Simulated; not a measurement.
# Co4Si4Dy2, PBE: a self-consistent calculation at fixed positions

Program: an electronic-structure code (development build), plane waves with its own PAW datasets. The cell is a known structure type with other elements put in, at an estimated volume. It was generated, and needn't be a real material.

## Input

Lengths are in Å, energies in eV and positions fractional. Keys for the starting density, mixing and convergence are left out.

```yaml
crystal:
  lattice:
    - [0.0, 4.04254915, 0.0]
    - [8.0850983, 0.0, 0.0]
    - [2.02127458, 2.02127458, -4.63672056]
  atoms:
    - { symbol: Co, position: [0.75, 0.125, 0.5] }
    - { symbol: Co, position: [0.75, 0.625, 0.5] }
    - { symbol: Co, position: [0.25, 0.375, 0.5] }
    - { symbol: Co, position: [0.25, 0.875, 0.5] }
    - { symbol: Si, position: [0.369, 0.1845, 0.262] }
    - { symbol: Si, position: [0.369, 0.6845, 0.262] }
    - { symbol: Si, position: [0.631, 0.3155, 0.738] }
    - { symbol: Si, position: [0.631, 0.8155, 0.738] }
    - { symbol: Dy, position: [0.0, 0.0, 0.0] }
    - { symbol: Dy, position: [0.0, 0.5, 0.0] }
kpoints:
  mp_grid: { grid: [5, 3, 4], shift: [0.0, 0.5, 0.5] }
magnetization:
  spin_polarized: true
scf:
  occupations: { method: fermi_dirac }
hamiltonian:
  pseudopotentials: { kind: paw }
  xc: pbe
basis:
  ecutwfc: 420
```

## Result

- Free energy: -44266.2946 eV per cell, -4426.6295 eV per atom (its zero depends on the PAW datasets)
- Energy extrapolated to zero smearing: -44266.0658 eV per cell
- Valence electrons: 124
- k-points at the start of the run: 30
- Spin: collinear
- Total spin moment of the cell: about 11.0 μB

Electrons near each atom are the smooth valence density's integral over a sphere (radii in Å: Co 1.39, Si 1.40, Dy 1.40). The spheres may overlap, only waves up to 11 Å⁻¹ are summed, and the values aren't ionic charges. The spin moments are the program's own, from other spheres that don't overlap.

| Atom | Electrons | Spin moment, μB |
|---|---|---|
| Co 1 | 17.00 | 0.39 |
| Co 2 | 17.00 | 0.39 |
| Co 3 | 17.00 | 0.39 |
| Co 4 | 17.00 | 0.39 |
| Si 5 | 3.77 | -0.01 |
| Si 6 | 3.77 | -0.01 |
| Si 7 | 3.77 | -0.01 |
| Si 8 | 3.77 | -0.01 |
| Dy 9 | 17.81 | 4.75 |
| Dy 10 | 17.81 | 4.75 |

Long-wave Fourier components of the smooth valence density, as its integral over the cell times exp(-iG·r), in electrons:

| h k l | d, Å | Re | Im |
|---|---|---|---|
| 0 0 1 | 4.637 | -28.3 | 0.00 |
| 0 2 1 | 3.706 | 24.0 | 0.00 |
| 1 0 0 | 3.706 | 24.0 | 0.00 |
| 1 0 1 | 3.706 | 24.0 | 0.00 |
| 0 2 0 | 3.706 | 24.0 | 0.00 |
| 1 2 1 | 2.858 | -21.3 | 0.00 |
| 1 -2 0 | 2.858 | -21.3 | 0.00 |
| 0 2 2 | 2.455 | 22.9 | 0.00 |
| 1 0 2 | 2.455 | 22.9 | 0.00 |
| 1 0 -1 | 2.455 | 22.9 | 0.00 |
| 0 2 -1 | 2.455 | 22.9 | 0.00 |
| 1 -2 -1 | 2.433 | 65.4 | 0.00 |
| 1 2 2 | 2.433 | 65.4 | 0.00 |
| 1 2 0 | 2.433 | 65.4 | 0.00 |

This state isn't known to be the ground state. An open f shell has many self-consistent states, and a run often ends in a higher one.
